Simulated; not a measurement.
# Ir2, a composed functional: a self-consistent calculation at fixed positions

Program: an electronic-structure code (development build), plane waves with its own PAW datasets. The cell is a known structure type with other elements put in, then strained and with its atoms displaced. It was generated, and needn't be a real material.

## Input

Lengths are in Å, energies in eV and positions fractional. Keys for the starting density, mixing and convergence are left out.

```yaml
crystal:
  lattice:
    - [1.460584, 2.422793, 0.022478]
    - [-1.396878, 2.386012, -0.014991]
    - [0.059588, 0.006874, 4.374911]
  atoms:
    - { symbol: Ir, position: [0.348337, 0.323874, 0.259766], spin: 1.0 }
    - { symbol: Ir, position: [0.645356, 0.681117, 0.701337], spin: 1.0 }
kpoints:
  mp_grid: { grid: [7, 7, 4], shift: [0, 0, 0] }
magnetization:
  spin_polarized: true
scf:
  occupations: { method: methfessel_paxton, width: 0.0241 }
hamiltonian:
  pseudopotentials: { kind: paw }
  xc: { exchange: pbe, correlation: pbe, exx: { coeff: 0.191 } }
basis:
  ecutwfc: 420
```

## Result

- Free energy: -23868.1527 eV per cell, -11934.0763 eV per atom (its zero depends on the PAW datasets)
- Energy extrapolated to zero smearing: -23868.1527 eV per cell
- Valence electrons: 34
- k-points at the start of the run: 99
- Spin: collinear, with every site's spin moment under 0.01 μB

Electrons near each atom are the smooth valence density's integral over a sphere (radii in Å: Ir 1.40). The spheres may overlap, only waves up to 11 Å⁻¹ are summed, and the values aren't ionic charges.

| Atom | Electrons |
|---|---|
| Ir 1 | 16.16 |
| Ir 2 | 16.16 |

Long-wave Fourier components of the smooth valence density, as its integral over the cell times exp(-iG·r), in electrons:

| h k l | d, Å | Re | Im |
|---|---|---|---|
| 0 0 1 | 4.374 | -4.73 | -0.58 |
| 1 0 0 | 2.484 | -9.46 | -0.19 |
| 0 1 0 | 2.428 | -6.67 | 0.10 |
| 1 1 0 | 2.404 | -7.07 | -0.03 |
| 0 0 2 | 2.187 | -11.9 | -2.97 |
| 1 0 1 | 2.183 | -8.82 | -1.26 |
| 0 1 -1 | 2.142 | 12.2 | -1.69 |
| 1 0 -1 | 2.138 | 11.3 | -1.16 |
| 1 1 1 | 2.109 | 11.7 | 1.49 |
| 1 1 -1 | 2.104 | -9.59 | 1.14 |
| 0 1 1 | 2.104 | -9.87 | -1.06 |
| 1 0 2 | 1.662 | 6.26 | 1.69 |
| 0 1 -2 | 1.642 | 0.56 | -0.15 |
| 1 0 -2 | 1.622 | 1.82 | -0.41 |

This state isn't known to be the ground state.
